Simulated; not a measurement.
# Te6, r2SCAN: a self-consistent calculation at fixed positions

Program: an electronic-structure code (development build), plane waves with its own PAW datasets. The cell is a slab in vacuum. It was generated, and needn't be a real material.

## Input

Lengths are in Å, energies in eV and positions fractional. Keys for the starting density, mixing and convergence are left out.

```yaml
crystal:
  lattice:
    - [4.302371, 0.0, 0.0]
    - [-2.140285, -6.858034, 0.0]
    - [0.0, 0.0, 17.02809]
  atoms:
    - { symbol: Te, position: [0.094478, 0.480414, 0.092571] }
    - { symbol: Te, position: [0.724475, 0.767361, 0.27584] }
    - { symbol: Te, position: [0.847263, 0.797247, 0.076362] }
    - { symbol: Te, position: [0.485821, 0.083702, 0.266396] }
    - { symbol: Te, position: [0.534123, 0.169784, 0.107323] }
    - { symbol: Te, position: [0.180279, 0.464335, 0.289917] }
kpoints:
  mp_grid: { grid: [5, 3, 1], shift: [0.5, 0.0, 0.0] }
magnetization:
  spin_polarized: false
scf:
  occupations: { method: fermi_dirac, width: 0.0972 }
  lower_state_search: "off"
hamiltonian:
  pseudopotentials: { kind: paw }
  xc: r2scan
basis:
  ecutwfc: 500
```

## Result

- Free energy: -41967.5879 eV per cell, -6994.5980 eV per atom (its zero depends on the PAW datasets)
- Energy extrapolated to zero smearing: -41967.5249 eV per cell
- Valence electrons: 96
- k-points at the start of the run: 8
- Spin: not polarised

Electrons near each atom are the smooth valence density's integral over a sphere (radii in Å: Te 1.40). The spheres may overlap, only waves up to 11 Å⁻¹ are summed, and the values aren't ionic charges.

| Atom | Electrons |
|---|---|
| Te 1 | 14.01 |
| Te 2 | 14.04 |
| Te 3 | 13.98 |
| Te 4 | 14.06 |
| Te 5 | 14.05 |
| Te 6 | 14.02 |

Long-wave Fourier components of the smooth valence density, as its integral over the cell times exp(-iG·r), in electrons:

| h k l | d, Å | Re | Im |
|---|---|---|---|
| 0 0 1 | 17.028 | 31.2 | -71.8 |
| 0 0 2 | 8.514 | -23.8 | -25.2 |
| 0 1 0 | 6.858 | -3.15 | 3.31 |
| 0 1 1 | 6.362 | 0.56 | 1.41 |
| 0 1 -1 | 6.362 | -2.07 | -1.05 |
| 0 0 3 | 5.676 | 13.1 | -4.14 |
| 0 1 2 | 5.341 | -6.57 | -0.06 |
| 0 1 -2 | 5.341 | 1.00 | 1.56 |
| 0 1 3 | 4.373 | -6.61 | 13.8 |
| 0 1 -3 | 4.373 | -1.97 | 2.78 |
| 0 0 4 | 4.257 | 3.80 | -46.9 |
| 1 0 0 | 4.107 | -3.46 | 5.39 |
| 1 -1 0 | 4.103 | -6.03 | 3.09 |
| 1 0 1 | 3.993 | 7.69 | 12.9 |

This state isn't known to be the ground state.
